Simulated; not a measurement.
# Au2Cd2, r2SCAN: a self-consistent calculation at fixed positions

Program: an electronic-structure code (development build), plane waves with its own PAW datasets. The cell is a known structure type with other elements put in, then strained and with its atoms displaced. It was generated, and needn't be a real material.

## Input

Lengths are in Å, energies in eV and positions fractional. Keys for the starting density, mixing and convergence are left out.

```yaml
crystal:
  lattice:
    - [-0.015431, 3.28448, 3.333103]
    - [3.30126, -0.016482, 3.334154]
    - [3.264572, 3.248842, 0.020207]
  atoms:
    - { symbol: Au, position: [0.945374, 0.035192, 0.944102] }
    - { symbol: Cd, position: [0.276873, 0.267491, 0.251323] }
    - { symbol: Cd, position: [0.811401, 0.770227, 0.667111] }
    - { symbol: Au, position: [0.470792, 0.436061, 0.559771] }
kpoints:
  mp_grid: { grid: [5, 5, 5], shift: [0.5, 0.0, 0.0] }
magnetization:
  spin_polarized: false
scf:
  occupations: { method: fermi_dirac }
  lower_state_search: "off"
hamiltonian:
  pseudopotentials: { kind: paw }
  xc: r2scan
basis:
  ecutwfc: 500
```

## Result

- Free energy: -42863.0335 eV per cell, -10715.7584 eV per atom (its zero depends on the PAW datasets)
- Energy extrapolated to zero smearing: -42863.0141 eV per cell
- Valence electrons: 78
- k-points at the start of the run: 63
- Spin: not polarised

Electrons near each atom are the smooth valence density's integral over a sphere (radii in Å: Au 1.40, Cd 1.40). The spheres may overlap, only waves up to 11 Å⁻¹ are summed, and the values aren't ionic charges.

| Atom | Electrons |
|---|---|
| Au 1 | 18.04 |
| Cd 2 | 19.00 |
| Cd 3 | 19.00 |
| Au 4 | 18.07 |

Long-wave Fourier components of the smooth valence density, as its integral over the cell times exp(-iG·r), in electrons:

| h k l | d, Å | Re | Im |
|---|---|---|---|
| 0 1 0 | 3.827 | 1.04 | -8.57 |
| 1 0 0 | 3.825 | 2.63 | 1.24 |
| 1 1 1 | 3.801 | 3.25 | 2.82 |
| 0 0 1 | 3.770 | -7.62 | 7.83 |
| 1 1 0 | 3.323 | -2.99 | 19.7 |
| 0 1 1 | 3.290 | -2.09 | -1.81 |
| 1 0 1 | 3.275 | -6.00 | 6.29 |
| 1 2 1 | 2.346 | 37.1 | 1.82 |
| 1 -1 0 | 2.340 | 37.8 | -0.61 |
| 2 1 1 | 2.339 | 34.4 | 1.06 |
| 1 0 -1 | 2.331 | 33.9 | -5.71 |
| 0 1 -1 | 2.326 | 33.3 | -6.27 |
| 1 1 2 | 2.303 | 34.2 | 7.29 |
| 2 2 1 | 2.003 | 0.45 | -0.83 |

This state isn't known to be the ground state.
